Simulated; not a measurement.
# Cl6K2Mn, revPBE +U: a self-consistent calculation at fixed positions

Program: an electronic-structure code (development build), plane waves with its own PAW datasets. The cell matches entry 4344121 of the Crystallography Open Database, at 1.021 times its volume per atom.

## Input

Lengths are in Å, energies in eV and positions fractional. Keys for the starting density, mixing and convergence are left out.

```yaml
crystal:
  lattice:
    - [0.0, 4.85599686, 4.85599686]
    - [4.85599686, 0.0, 4.85599686]
    - [4.85599686, 4.85599686, 0.0]
  atoms:
    - { symbol: Cl, position: [0.764, 0.236, 0.236] }
    - { symbol: Cl, position: [0.236, 0.764, 0.236] }
    - { symbol: Cl, position: [0.236, 0.764, 0.764] }
    - { symbol: Cl, position: [0.764, 0.236, 0.764] }
    - { symbol: Cl, position: [0.236, 0.236, 0.764] }
    - { symbol: Cl, position: [0.764, 0.764, 0.236] }
    - { symbol: K, position: [0.25, 0.25, 0.25] }
    - { symbol: K, position: [0.75, 0.75, 0.75] }
    - { symbol: Mn, position: [0.0, 0.0, 0.0], spin: 4.5 }
kpoints:
  mp_grid: { grid: [3, 3, 3], shift: [0.0, 0.0, 0.0] }
magnetization:
  spin_polarized: true
scf:
  occupations: { method: fermi_dirac }
  lower_state_search: "off"
hamiltonian:
  pseudopotentials: { kind: paw }
  xc: revpbe
  hubbard:
    projectors: all-electron-ortho-atomic
    sites: [{ species: Mn, l: d, u_eff: 4.02 }]
basis:
  ecutwfc: 420
```

## Result

- Free energy: -13487.3126 eV per cell, -1498.5903 eV per atom (its zero depends on the PAW datasets)
- Energy extrapolated to zero smearing: -13487.3066 eV per cell
- Valence electrons: 75
- k-points at the start of the run: 4
- Spin: collinear
- Total spin moment of the cell: about 3.0 μB

Electrons near each atom are the smooth valence density's integral over a sphere (radii in Å: Cl 1.28, K 1.40, Mn 1.40). The spheres may overlap, only waves up to 11 Å⁻¹ are summed, and the values aren't ionic charges. The spin moments are the program's own, from other spheres that don't overlap.

| Atom | Electrons | Spin moment, μB |
|---|---|---|
| Cl 1 | 6.23 | -0.08 |
| Cl 2 | 6.23 | -0.08 |
| Cl 3 | 6.23 | -0.08 |
| Cl 4 | 6.23 | -0.08 |
| Cl 5 | 6.23 | -0.08 |
| Cl 6 | 6.23 | -0.08 |
| K 7 | 7.80 | 0.00 |
| K 8 | 7.80 | 0.00 |
| Mn 9 | 14.60 | 3.33 |

Eigenvalues of the Hubbard occupation matrices (spin up; spin down):

- Mn 9 3d: 0.70 0.70 1.00 1.00 1.00; 0.07 0.07 0.07 0.30 0.30

Long-wave Fourier components of the smooth valence density, as its integral over the cell times exp(-iG·r), in electrons:

| h k l | d, Å | Re | Im |
|---|---|---|---|
| 0 0 1 | 5.607 | 16.1 | 0.00 |
| 0 1 0 | 5.607 | 16.1 | 0.00 |
| 1 0 0 | 5.607 | 16.1 | 0.00 |
| 1 1 1 | 5.607 | 16.1 | 0.00 |
| 0 1 1 | 4.856 | 9.81 | 0.00 |
| 1 0 1 | 4.856 | 9.81 | 0.00 |
| 1 1 0 | 4.856 | 9.81 | 0.00 |
| 0 1 -1 | 3.434 | 14.0 | 0.00 |
| 1 0 -1 | 3.434 | 14.0 | 0.00 |
| 1 1 2 | 3.434 | 14.0 | 0.00 |
| 1 2 1 | 3.434 | 14.0 | 0.00 |
| 1 -1 0 | 3.434 | 14.0 | 0.00 |
| 2 1 1 | 3.434 | 14.0 | 0.00 |
| 0 1 2 | 2.928 | 9.45 | 0.00 |

This state isn't known to be the ground state.
